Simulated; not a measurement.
# K2PtCl6, a composed functional: a self-consistent calculation at fixed positions

Program: an electronic-structure code (development build), plane waves with its own PAW datasets. The cell is a slab in vacuum. It was generated, and needn't be a real material.

## Input

Lengths are in Å, energies in eV and positions fractional. Keys for the starting density, mixing and convergence are left out.

```yaml
crystal:
  lattice:
    - [9.854158, 0.0, 0.0]
    - [-0.090223, -6.918436, 0.0]
    - [0.0, 0.0, 18.89446124]
  atoms:
    - { symbol: K, position: [0.366309, 0.620165, 0.45550686] }
    - { symbol: K, position: [0.870726, 0.622473, 0.45739175] }
    - { symbol: Pt, position: [0.121685, 0.119837, 0.45371498] }
    - { symbol: Cl, position: [0.361322, 0.122813, 0.45193227] }
    - { symbol: Cl, position: [0.118627, 0.351103, 0.54320424] }
    - { symbol: Cl, position: [0.880896, 0.129052, 0.44986729] }
    - { symbol: Cl, position: [0.62172, 0.383482, 0.55013271] }
    - { symbol: Cl, position: [0.623801, 0.852594, 0.54782148] }
    - { symbol: Cl, position: [0.12042, 0.883634, 0.54401635] }
kpoints:
  mp_grid: { grid: [2, 3, 1], shift: [0.5, 0.5, 0.0] }
magnetization:
  spin_polarized: false
scf:
  occupations: { method: fermi_dirac }
  lower_state_search: "off"
hamiltonian:
  pseudopotentials: { kind: paw }
  xc: { exchange: rpw86, correlation: lyp }
efield:
  axis: 3
  dipole_correction: true
basis:
  ecutwfc: 420
```

## Result

- Free energy: -22285.5797 eV per cell, -2476.1755 eV per atom (its zero depends on the PAW datasets)
- Energy extrapolated to zero smearing: -22285.4582 eV per cell
- Valence electrons: 78
- k-points at the start of the run: 3
- Spin: not polarised

Electrons near each atom are the smooth valence density's integral over a sphere (radii in Å: K 1.40, Pt 1.40, Cl 1.28). The spheres may overlap, only waves up to 11 Å⁻¹ are summed, and the values aren't ionic charges.

| Atom | Electrons |
|---|---|
| K 1 | 7.76 |
| K 2 | 7.77 |
| Pt 3 | 16.83 |
| Cl 4 | 6.16 |
| Cl 5 | 6.13 |
| Cl 6 | 6.15 |
| Cl 7 | 5.95 |
| Cl 8 | 5.96 |
| Cl 9 | 6.12 |

Long-wave Fourier components of the smooth valence density, as its integral over the cell times exp(-iG·r), in electrons:

| h k l | d, Å | Re | Im |
|---|---|---|---|
| 0 0 1 | 18.895 | -73.5 | -5.80 |
| 1 0 0 | 9.853 | 13.0 | -12.1 |
| 0 0 2 | 9.447 | 60.8 | 10.7 |
| 1 0 1 | 8.737 | -16.3 | 7.50 |
| 1 0 -1 | 8.737 | -8.44 | 15.5 |
| 0 1 0 | 6.918 | 9.62 | -9.46 |
| 1 0 2 | 6.819 | 17.7 | -2.65 |
| 1 0 -2 | 6.819 | 3.49 | -17.1 |
| 0 1 1 | 6.497 | -12.0 | 5.60 |
| 0 1 -1 | 6.497 | -5.89 | 11.9 |
| 0 0 3 | 6.298 | -43.1 | -14.2 |
| 1 -1 0 | 5.697 | 18.0 | -0.21 |
| 1 1 0 | 5.628 | 0.96 | -18.1 |
| 0 1 2 | 5.582 | 12.5 | -1.22 |

This state isn't known to be the ground state.
